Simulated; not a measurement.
# ZnO4C4H4, revPBE: a self-consistent calculation at fixed positions

Program: an electronic-structure code (development build), plane waves with its own PAW datasets. The cell matches entry 7012468 of the Crystallography Open Database, at 1.035 times its volume per atom.

## Input

Lengths are in Å, energies in eV and positions fractional. Keys for the starting density, mixing and convergence are left out.

```yaml
crystal:
  lattice:
    - [3.83600787, 3.02647619, 0.0]
    - [3.83600787, -3.02647619, 0.0]
    - [2.00791369, 0.0, -5.99754394]
  atoms:
    - { symbol: Zn, position: [0.9956, 0.0044, 0.0] }
    - { symbol: O, position: [0.8061, 0.2007, 0.7488] }
    - { symbol: O, position: [0.7993, 0.1939, 0.2512] }
    - { symbol: C, position: [0.392, 0.414, 0.5863] }
    - { symbol: C, position: [0.586, 0.608, 0.4137] }
    - { symbol: H, position: [0.231, 0.538, 0.6679] }
    - { symbol: H, position: [0.462, 0.769, 0.3321] }
    - { symbol: H, position: [0.3089, 0.3133, 0.5103] }
    - { symbol: H, position: [0.6867, 0.6911, 0.4897] }
    - { symbol: C, position: [0.5435, 0.1941, 0.7576] }
    - { symbol: C, position: [0.8059, 0.4565, 0.2424] }
    - { symbol: O, position: [0.4096, 0.0128, 0.9029] }
    - { symbol: O, position: [0.9872, 0.5904, 0.0971] }
kpoints:
  mp_grid: { grid: [4, 4, 3], shift: [0.0, 0.0, 0.5] }
magnetization:
  spin_polarized: false
scf:
  occupations: { method: fermi_dirac, width: 0.0304 }
  lower_state_search: "off"
hamiltonian:
  pseudopotentials: { kind: paw }
  xc: revpbe
basis:
  ecutwfc: 420
```

## Result

- Free energy: -6668.3195 eV per cell, -512.9477 eV per atom (its zero depends on the PAW datasets)
- Energy extrapolated to zero smearing: -6668.3195 eV per cell
- Valence electrons: 56
- k-points at the start of the run: 17
- Spin: not polarised

Electrons near each atom are the smooth valence density's integral over a sphere (radii in Å: Zn 1.40, O 0.95, C 1.06, H 0.66). The spheres may overlap, only waves up to 11 Å⁻¹ are summed, and the values aren't ionic charges.

| Atom | Electrons |
|---|---|
| Zn 1 | 11.73 |
| O 2 | 5.96 |
| O 3 | 5.96 |
| C 4 | 4.91 |
| C 5 | 4.91 |
| H 6 | 1.01 |
| H 7 | 1.01 |
| H 8 | 1.05 |
| H 9 | 1.05 |
| C 10 | 5.47 |
| C 11 | 5.47 |
| O 12 | 5.96 |
| O 13 | 5.96 |

Long-wave Fourier components of the smooth valence density, as its integral over the cell times exp(-iG·r), in electrons:

| h k l | d, Å | Re | Im |
|---|---|---|---|
| 0 0 1 | 5.997 | 11.5 | 0.00 |
| 0 1 0 | 4.653 | 5.86 | -10.2 |
| 1 0 0 | 4.653 | 5.86 | 10.2 |
| 1 0 1 | 4.102 | 21.4 | -8.74 |
| 0 1 1 | 4.102 | 21.4 | 8.74 |
| 1 1 1 | 3.669 | -4.77 | 0.00 |
| 1 1 0 | 3.638 | 10.9 | 0.00 |
| 0 1 -1 | 3.361 | 8.45 | -6.18 |
| 1 0 -1 | 3.361 | 8.45 | 6.18 |
| 1 -1 0 | 3.026 | -2.49 | -0.79 |
| 0 0 2 | 2.999 | 1.36 | 0.00 |
| 0 1 2 | 2.792 | 4.49 | 18.9 |
| 1 0 2 | 2.792 | 4.49 | -18.9 |
| 1 1 2 | 2.789 | 5.36 | 0.00 |

This state isn't known to be the ground state.
